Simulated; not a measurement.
# Si2Au, r2SCAN: a self-consistent calculation at fixed positions

Program: an electronic-structure code (development build), plane waves with its own PAW datasets. The cell is a known structure type with other elements put in, at an estimated volume. It was generated, and needn't be a real material.

## Input

Lengths are in Å, energies in eV and positions fractional. Keys for the starting density, mixing and convergence are left out.

```yaml
crystal:
  lattice:
    - [3.602402, 0.0, 0.0]
    - [-1.801201, 3.119772, 0.0]
    - [0.0, 0.0, 4.038362]
  atoms:
    - { symbol: Si, position: [0.3333, 0.6667, 0.5] }
    - { symbol: Si, position: [0.6666, 0.3333, 0.5] }
    - { symbol: Au, position: [0.0, 0.0, 0.0] }
kpoints:
  mp_grid: { grid: [6, 6, 5], shift: [0.0, 0.0, 0.5] }
magnetization:
  spin_polarized: false
scf:
  occupations: { method: cold, width: 0.0213 }
  lower_state_search: "off"
hamiltonian:
  pseudopotentials: { kind: paw }
  xc: r2scan
basis:
  ecutwfc: 500
```

## Result

- Free energy: -14438.9933 eV per cell, -4812.9978 eV per atom (its zero depends on the PAW datasets)
- Energy extrapolated to zero smearing: -14438.9931 eV per cell
- Valence electrons: 27
- k-points at the start of the run: 39
- Spin: not polarised

Electrons near each atom are the smooth valence density's integral over a sphere (radii in Å: Si 1.40, Au 1.40). The spheres may overlap, only waves up to 11 Å⁻¹ are summed, and the values aren't ionic charges.

| Atom | Electrons |
|---|---|
| Si 1 | 4.20 |
| Si 2 | 4.20 |
| Au 3 | 17.92 |

Long-wave Fourier components of the smooth valence density, as its integral over the cell times exp(-iG·r), in electrons:

| h k l | d, Å | Re | Im |
|---|---|---|---|
| 0 0 1 | 4.038 | 10.4 | 0.00 |
| 0 1 0 | 3.120 | 10.9 | 0.00 |
| 1 0 0 | 3.120 | 10.9 | 0.00 |
| 1 -1 0 | 3.120 | 10.9 | 0.00 |
| 0 1 1 | 2.469 | 10.2 | 0.00 |
| 0 1 -1 | 2.469 | 10.2 | 0.00 |
| 1 0 1 | 2.469 | 10.2 | 0.00 |
| 1 0 -1 | 2.469 | 10.2 | 0.00 |
| 1 -1 1 | 2.469 | 10.2 | 0.00 |
| 1 -1 -1 | 2.469 | 10.2 | 0.00 |
| 0 0 2 | 2.019 | 7.57 | 0.00 |
| 1 1 0 | 1.801 | 5.35 | 0.00 |
| 1 -2 0 | 1.801 | 5.35 | 0.00 |
| 2 -1 0 | 1.801 | 5.35 | 0.00 |

This state isn't known to be the ground state.
